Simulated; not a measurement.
# Al8Sr2, PBE: a self-consistent calculation at fixed positions

Program: an electronic-structure code (development build), plane waves with its own PAW datasets. The cell is strained, with displaced atoms. It was generated, and needn't be a real material.

## Input

Lengths are in Å, energies in eV and positions fractional. Keys for the starting density, mixing and convergence are left out.

```yaml
crystal:
  lattice:
    - [-2.189801, 2.241781, 5.646404]
    - [4.479645, 0.08848, 0.004632]
    - [0.176961, 9.030946, 0.045321]
  atoms:
    - { symbol: Al, position: [0.512531, 0.261684, 0.603942] }
    - { symbol: Al, position: [0.487162, 0.249521, 0.110443] }
    - { symbol: Al, position: [0.509438, 0.738424, 0.86592] }
    - { symbol: Al, position: [0.508797, 0.74994, 0.368883] }
    - { symbol: Al, position: [0.790575, 0.416666, 0.302576] }
    - { symbol: Al, position: [0.784818, 0.379825, 0.797208] }
    - { symbol: Al, position: [0.210228, 0.596809, 0.195441] }
    - { symbol: Al, position: [0.200343, 0.610082, 0.702857] }
    - { symbol: Sr, position: [0.000973, 0.999195, 0.992983] }
    - { symbol: Sr, position: [0.993239, 0.998272, 0.503693] }
kpoints:
  mp_grid: { grid: [3, 4, 2], shift: [0.5, 0.0, 0.5] }
magnetization:
  spin_polarized: false
scf:
  occupations: { method: fermi_dirac }
  lower_state_search: "off"
hamiltonian:
  pseudopotentials: { kind: paw }
  xc: pbe
basis:
  ecutwfc: 420
```

## Result

- Free energy: -11389.8834 eV per cell, -1138.9883 eV per atom (its zero depends on the PAW datasets)
- Energy extrapolated to zero smearing: -11389.8211 eV per cell
- Valence electrons: 44
- k-points at the start of the run: 12
- Spin: not polarised

Electrons near each atom are the smooth valence density's integral over a sphere (radii in Å: Al 1.40, Sr 1.40). The spheres may overlap, only waves up to 11 Å⁻¹ are summed, and the values aren't ionic charges.

| Atom | Electrons |
|---|---|
| Al 1 | 1.95 |
| Al 2 | 1.94 |
| Al 3 | 1.95 |
| Al 4 | 1.93 |
| Al 5 | 2.19 |
| Al 6 | 2.21 |
| Al 7 | 2.16 |
| Al 8 | 2.13 |
| Sr 9 | 8.06 |
| Sr 10 | 8.06 |

Long-wave Fourier components of the smooth valence density, as its integral over the cell times exp(-iG·r), in electrons:

| h k l | d, Å | Re | Im |
|---|---|---|---|
| 0 0 1 | 8.350 | -0.07 | 0.61 |
| 1 0 1 | 5.804 | -0.23 | -0.15 |
| 1 0 0 | 5.637 | 9.68 | 0.55 |
| 1 0 2 | 4.204 | 8.02 | 0.31 |
| 0 0 2 | 4.175 | 8.70 | 0.30 |
| 0 1 0 | 4.163 | 8.24 | 0.13 |
| 1 -1 0 | 4.159 | 8.82 | 0.00 |
| 1 0 -1 | 4.018 | 0.18 | -1.04 |
| 0 1 1 | 4.014 | 0.12 | 0.44 |
| 1 -1 1 | 3.892 | 0.02 | 0.05 |
| 1 -1 -1 | 3.573 | 0.15 | -0.26 |
| 0 1 -1 | 3.492 | -0.04 | -0.47 |
| 0 1 2 | 3.243 | 10.1 | -0.20 |
| 1 -1 2 | 3.118 | 9.58 | 0.04 |

This state isn't known to be the ground state.
